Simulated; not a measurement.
# O2Na5SMn, PBE +U: a self-consistent calculation at fixed positions

Program: an electronic-structure code (development build), plane waves with its own PAW datasets. The cell is a known structure type with other elements put in, at an estimated volume. It was generated, and needn't be a real material.

## Input

Lengths are in Å, energies in eV and positions fractional. Keys for the starting density, mixing and convergence are left out.

```yaml
crystal:
  lattice:
    - [4.613584, 0.0, 0.0]
    - [0.0, 4.613584, 0.0]
    - [0.0, 0.0, 8.197708]
  atoms:
    - { symbol: O, position: [0.0, 0.0, 0.2191] }
    - { symbol: O, position: [0.0, 0.0, 0.7809] }
    - { symbol: Na, position: [0.0, 0.5, 0.2575] }
    - { symbol: Na, position: [0.5, 0.0, 0.2575] }
    - { symbol: Na, position: [0.0, 0.5, 0.7425] }
    - { symbol: Na, position: [0.5, 0.0, 0.7425] }
    - { symbol: S, position: [0.5, 0.5, 0.5] }
    - { symbol: Na, position: [0.0, 0.0, 0.5] }
    - { symbol: Mn, position: [0.0, 0.0, 0.0], spin: 4.5 }
kpoints:
  mp_grid: { grid: [4, 4, 3], shift: [0.5, 0.5, 0.5] }
magnetization:
  spin_polarized: true
scf:
  occupations: { method: fermi_dirac }
hamiltonian:
  pseudopotentials: { kind: paw }
  xc: pbe
  hubbard:
    sites: [{ species: Mn, l: d, u_eff: 1.96 }]
    projectors: all-electron-ortho-atomic
basis:
  ecutwfc: 420
```

## Result

- Free energy: -13372.2929 eV per cell, -1485.8103 eV per atom (its zero depends on the PAW datasets)
- Energy extrapolated to zero smearing: -13372.2906 eV per cell
- Valence electrons: 78
- k-points at the start of the run: 6
- Spin: collinear
- Total spin moment of the cell: about 4.0 μB

Electrons near each atom are the smooth valence density's integral over a sphere (radii in Å: O 0.95, Na 1.40, S 1.32, Mn 1.40). The spheres may overlap, only waves up to 11 Å⁻¹ are summed, and the values aren't ionic charges. The spin moments are the program's own, from other spheres that don't overlap.

| Atom | Electrons | Spin moment, μB |
|---|---|---|
| O 1 | 5.71 | 0.04 |
| O 2 | 5.71 | 0.04 |
| Na 3 | 8.37 | 0.00 |
| Na 4 | 8.37 | 0.00 |
| Na 5 | 8.37 | 0.00 |
| Na 6 | 8.37 | 0.00 |
| S 7 | 5.24 | -0.01 |
| Na 8 | 8.35 | 0.00 |
| Mn 9 | 14.98 | 3.16 |

Eigenvalues of the Hubbard occupation matrices (spin up; spin down):

- Mn 9 3d: 0.70 0.99 1.00 1.00 1.00; 0.01 0.01 0.12 0.12 0.41

Long-wave Fourier components of the smooth valence density, as its integral over the cell times exp(-iG·r), in electrons:

| h k l | d, Å | Re | Im |
|---|---|---|---|
| 0 0 1 | 8.198 | 0.76 | 0.00 |
| 0 1 0 | 4.614 | 26.7 | 0.00 |
| 1 0 0 | 4.614 | 26.7 | 0.00 |
| 0 0 2 | 4.099 | -15.9 | 0.00 |
| 0 1 1 | 4.021 | 10.6 | 0.00 |
| 0 1 -1 | 4.021 | 10.6 | 0.00 |
| 1 0 1 | 4.021 | 10.6 | 0.00 |
| 1 0 -1 | 4.021 | 10.6 | 0.00 |
| 1 1 0 | 3.262 | 2.84 | 0.00 |
| 1 -1 0 | 3.262 | 2.84 | 0.00 |
| 0 1 2 | 3.064 | 5.68 | 0.00 |
| 0 1 -2 | 3.064 | 5.68 | 0.00 |
| 1 0 2 | 3.064 | 5.68 | 0.00 |
| 1 0 -2 | 3.064 | 5.68 | 0.00 |

This state isn't known to be the ground state.
